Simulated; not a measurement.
# As4K4Mn2, a composed functional: a self-consistent calculation at fixed positions

Program: an electronic-structure code (development build), plane waves with its own PAW datasets. The cell is a known structure type with other elements put in, at an estimated volume. It was generated, and needn't be a real material.

## Input

Lengths are in Å, energies in eV and positions fractional. Keys for the starting density, mixing and convergence are left out.

```yaml
crystal:
  lattice:
    - [0.0, 0.0, 6.494521]
    - [7.066205, 0.0, 0.0]
    - [3.533103, 6.664137, -3.247261]
  atoms:
    - { symbol: As, position: [0.8911, 0.31, 0.7822] }
    - { symbol: As, position: [0.1089, 0.69, 0.2178] }
    - { symbol: As, position: [0.6089, 0.0922, 0.2178] }
    - { symbol: As, position: [0.3911, 0.9078, 0.7822] }
    - { symbol: K, position: [0.1445, 0.1835, 0.289] }
    - { symbol: K, position: [0.8555, 0.8165, 0.711] }
    - { symbol: K, position: [0.3555, 0.4725, 0.711] }
    - { symbol: K, position: [0.6445, 0.5275, 0.289] }
    - { symbol: Mn, position: [0.25, 0.0, 0.0] }
    - { symbol: Mn, position: [0.75, 0.0, 0.0] }
kpoints:
  mp_grid: { grid: [3, 3, 3], shift: [0.0, 0.0, 0.0] }
magnetization:
  spin_polarized: false
scf:
  occupations: { method: fermi_dirac, width: 0.0145 }
  lower_state_search: "off"
hamiltonian:
  pseudopotentials: { kind: paw }
  xc: { exchange: { rpbe: 0.66, rpw86: 0.34 }, correlation: pbe }
basis:
  ecutwfc: 420
```

## Result

- Free energy: -33492.1798 eV per cell, -3349.2180 eV per atom (its zero depends on the PAW datasets)
- Energy extrapolated to zero smearing: -33492.1744 eV per cell
- Valence electrons: 126
- k-points at the start of the run: 8
- Spin: not polarised

Electrons near each atom are the smooth valence density's integral over a sphere (radii in Å: As 1.40, K 1.40, Mn 1.40). The spheres may overlap, only waves up to 11 Å⁻¹ are summed, and the values aren't ionic charges.

| Atom | Electrons |
|---|---|
| As 1 | 13.93 |
| As 2 | 13.93 |
| As 3 | 13.93 |
| As 4 | 13.93 |
| K 5 | 7.85 |
| K 6 | 7.85 |
| K 7 | 7.85 |
| K 8 | 7.85 |
| Mn 9 | 14.18 |
| Mn 10 | 14.18 |

Long-wave Fourier components of the smooth valence density, as its integral over the cell times exp(-iG·r), in electrons:

| h k l | d, Å | Re | Im |
|---|---|---|---|
| 0 0 1 | 6.664 | 31.2 | 0.00 |
| 0 1 0 | 6.243 | 31.3 | 0.00 |
| 0 1 1 | 6.243 | 31.3 | 0.00 |
| 1 1 1 | 3.885 | 22.6 | 0.00 |
| 1 -1 0 | 3.885 | -22.6 | 0.00 |
| 1 -1 -2 | 3.885 | 22.6 | 0.00 |
| 1 1 -1 | 3.885 | -22.6 | 0.00 |
| 0 1 2 | 3.761 | 27.0 | 0.00 |
| 0 1 -1 | 3.761 | 27.0 | 0.00 |
| 0 2 1 | 3.533 | -26.6 | 0.00 |
| 0 0 2 | 3.332 | -37.1 | 0.00 |
| 2 0 -1 | 3.247 | 42.2 | 0.00 |
| 0 2 0 | 3.122 | 17.1 | 0.00 |
| 0 2 2 | 3.122 | 17.1 | 0.00 |

This state isn't known to be the ground state.
